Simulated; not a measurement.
# CuO2Ca2C2, PBE +U with spin-orbit coupling: a self-consistent calculation at fixed positions

Program: an electronic-structure code (development build), plane waves with its own PAW datasets. The cell is a known structure type with other elements put in, at an estimated volume. It was generated, and needn't be a real material.

## Input

Lengths are in Å, energies in eV and positions fractional. Keys for the starting density, mixing and convergence are left out.

```yaml
crystal:
  lattice:
    - [0.0, 3.34755, 0.0]
    - [3.34755, 0.0, 0.0]
    - [1.673775, 1.673775, -7.457045]
  atoms:
    - { symbol: Cu, position: [0.0, 0.0, 0.0], spin: 1, spin_axis: [0.0, 1.0, 0.0] }
    - { symbol: O, position: [0.5, 0.0, 0.0] }
    - { symbol: O, position: [0.0, 0.5, 0.0] }
    - { symbol: Ca, position: [0.4097, 0.4097, 0.1806] }
    - { symbol: Ca, position: [0.5903, 0.5903, 0.8194] }
    - { symbol: C, position: [0.1707, 0.1707, 0.6586] }
    - { symbol: C, position: [0.8293, 0.8293, 0.3414] }
kpoints:
  mp_grid: { grid: [6, 6, 3], shift: [0.0, 0.0, 0.0] }
magnetization:
  noncollinear: true
  spin_orbit: true
scf:
  occupations: { method: fermi_dirac }
hamiltonian:
  pseudopotentials: { kind: paw_fr }
  xc: pbe
  hubbard:
    projectors: all-electron-ortho-atomic
    sites: [{ species: Cu, l: d, u_eff: 4.38 }]
basis:
  ecutwfc: 420
```

## Result

- Free energy: -11882.7413 eV per cell, -1697.5345 eV per atom (its zero depends on the PAW datasets)
- Energy extrapolated to zero smearing: -11882.7115 eV per cell
- Valence electrons: 59
- k-points at the start of the run: 108 (the crystal's symmetry wasn't imposed)
- Spin: spinor wavefunctions
- Total spin moment of the cell: about (0.0, 0.0, 0.0) μB

Electrons near each atom are the smooth valence density's integral over a sphere (radii in Å: Cu 1.40, O 0.95, Ca 1.40, C 1.06). The spheres may overlap, only waves up to 11 Å⁻¹ are summed, and the values aren't ionic charges. The spin moments are the program's own, under a smooth weight round each atom that overlaps its neighbours', so an atom can show some of a neighbour's spin and they needn't add up to the total.

| Atom | Electrons | Spin moment (x, y, z), μB |
|---|---|---|
| Cu 1 | 22.20 | 0.00, 0.00, 0.00 |
| O 2 | 6.15 | 0.00, 0.00, 0.00 |
| O 3 | 6.15 | 0.00, 0.00, 0.00 |
| Ca 4 | 9.19 | -0.04, 0.00, 0.14 |
| Ca 5 | 9.19 | 0.04, 0.00, -0.14 |
| C 6 | 3.20 | 0.41, -0.01, -1.56 |
| C 7 | 3.20 | -0.41, 0.00, 1.56 |

Eigenvalues of the Hubbard occupation matrices (spin and orbital together):

- Cu 1 3d: 0.75 0.75 0.94 0.94 0.99 0.99 0.99 0.99 0.99 0.99

Long-wave Fourier components of the smooth valence density, as its integral over the cell times exp(-iG·r), in electrons:

| h k l | d, Å | Re | Im |
|---|---|---|---|
| 0 0 1 | 7.457 | 32.9 | 0.00 |
| 0 0 2 | 3.728 | 14.9 | 0.00 |
| 0 1 0 | 3.266 | 7.11 | 0.00 |
| 0 1 1 | 3.266 | 7.11 | 0.00 |
| 1 0 0 | 3.266 | 7.11 | 0.00 |
| 1 0 1 | 3.266 | 7.11 | 0.00 |
| 0 1 2 | 2.777 | 11.2 | 0.00 |
| 0 1 -1 | 2.777 | 11.2 | 0.00 |
| 1 0 2 | 2.777 | 11.2 | 0.00 |
| 1 0 -1 | 2.777 | 11.2 | 0.00 |
| 0 0 3 | 2.486 | 15.1 | 0.00 |
| 1 1 1 | 2.367 | 17.4 | 0.00 |
| 1 -1 0 | 2.367 | 17.4 | 0.00 |
| 1 1 0 | 2.256 | 7.35 | 0.00 |

This state isn't known to be the ground state.
